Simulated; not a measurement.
# Fe4C4O12, PBE +U: a self-consistent calculation at fixed positions

Program: an electronic-structure code (development build), plane waves with its own PAW datasets. The cell matches entry 2104757 of the Crystallography Open Database, at 1.037 times its volume per atom.

## Input

Lengths are in Å, energies in eV and positions fractional. Keys for the starting density, mixing and convergence are left out.

```yaml
crystal:
  lattice:
    - [0.0, 2.7384749, 10.3794571]
    - [4.74320419, 0.0, 0.0]
    - [0.0, -2.73848502, 5.18972855]
  atoms:
    - { symbol: Fe, position: [0.0, 0.0, 0.0] }
    - { symbol: Fe, position: [0.5, 0.5, 0.0] }
    - { symbol: Fe, position: [0.0, 0.5, 0.5] }
    - { symbol: Fe, position: [0.5, 0.0, 0.5] }
    - { symbol: C, position: [0.25, 0.0, 0.25] }
    - { symbol: C, position: [0.75, 0.5, 0.25] }
    - { symbol: C, position: [0.25, 0.5, 0.75] }
    - { symbol: C, position: [0.75, 0.0, 0.75] }
    - { symbol: O, position: [0.25, 0.27427, 0.25] }
    - { symbol: O, position: [0.75, 0.77427, 0.25] }
    - { symbol: O, position: [0.387135, 0.862865, 0.97573] }
    - { symbol: O, position: [0.887135, 0.362865, 0.97573] }
    - { symbol: O, position: [0.112865, 0.862865, 0.52427] }
    - { symbol: O, position: [0.612865, 0.362865, 0.52427] }
    - { symbol: O, position: [0.25, 0.22573, 0.75] }
    - { symbol: O, position: [0.75, 0.72573, 0.75] }
    - { symbol: O, position: [0.112865, 0.637135, 0.02427] }
    - { symbol: O, position: [0.612865, 0.137135, 0.02427] }
    - { symbol: O, position: [0.387135, 0.637135, 0.47573] }
    - { symbol: O, position: [0.887135, 0.137135, 0.47573] }
kpoints:
  mp_grid: { grid: [3, 4, 5], shift: [0.0, 0.0, 0.0] }
magnetization:
  spin_polarized: true
scf:
  occupations: { method: fermi_dirac }
hamiltonian:
  pseudopotentials: { kind: paw }
  xc: pbe
  hubbard:
    projectors: all-electron-ortho-atomic
    sites: [{ species: Fe, l: d, u_eff: 5.63 }]
basis:
  ecutwfc: 420
```

## Result

- Free energy: -25725.5649 eV per cell, -1286.2782 eV per atom (its zero depends on the PAW datasets)
- Energy extrapolated to zero smearing: -25725.5649 eV per cell
- Valence electrons: 152
- k-points at the start of the run: 31 (the crystal's symmetry wasn't imposed)
- Spin: collinear
- Total spin moment of the cell: about 0.0 μB

Electrons near each atom are the smooth valence density's integral over a sphere (radii in Å: Fe 1.40, C 1.06, O 0.95). The spheres may overlap, only waves up to 11 Å⁻¹ are summed, and the values aren't ionic charges. The spin moments are the program's own, from other spheres that don't overlap.

| Atom | Electrons | Spin moment, μB |
|---|---|---|
| Fe 1 | 15.14 | -3.52 |
| Fe 2 | 15.14 | -3.52 |
| Fe 3 | 15.14 | 3.52 |
| Fe 4 | 15.14 | 3.52 |
| C 5 | 5.79 | 0.00 |
| C 6 | 5.79 | 0.00 |
| C 7 | 5.79 | 0.00 |
| C 8 | 5.79 | 0.00 |
| O 9 | 5.96 | 0.00 |
| O 10 | 5.96 | 0.00 |
| O 11 | 5.96 | 0.00 |
| O 12 | 5.96 | 0.00 |
| O 13 | 5.96 | 0.00 |
| O 14 | 5.96 | 0.00 |
| O 15 | 5.96 | 0.00 |
| O 16 | 5.96 | 0.00 |
| O 17 | 5.96 | 0.00 |
| O 18 | 5.96 | 0.00 |
| O 19 | 5.96 | 0.00 |
| O 20 | 5.96 | 0.00 |

Long-wave Fourier components of the smooth valence density, as its integral over the cell times exp(-iG·r), in electrons:

| h k l | d, Å | Re | Im |
|---|---|---|---|
| 1 1 0 | 3.972 | 0.06 | 0.00 |
| 1 -1 0 | 3.972 | -0.06 | 0.00 |
| 1 1 1 | 3.633 | 26.1 | 0.00 |
| 1 -1 1 | 3.633 | 26.1 | 0.00 |
| 2 0 0 | 3.633 | 25.9 | 0.00 |
| 3 1 1 | 2.825 | 63.0 | 0.00 |
| 3 -1 1 | 2.825 | 63.0 | 0.00 |
| 2 0 2 | 2.825 | 63.0 | 0.00 |
| 4 0 2 | 2.595 | -13.5 | 0.00 |
| 3 1 2 | 2.482 | 0.35 | 0.00 |
| 3 -1 2 | 2.482 | -0.35 | 0.00 |
| 0 2 0 | 2.372 | 26.0 | 0.00 |
| 1 1 -1 | 2.372 | 25.8 | 0.00 |
| 1 -1 -1 | 2.372 | 25.8 | 0.00 |

This state isn't known to be the ground state.
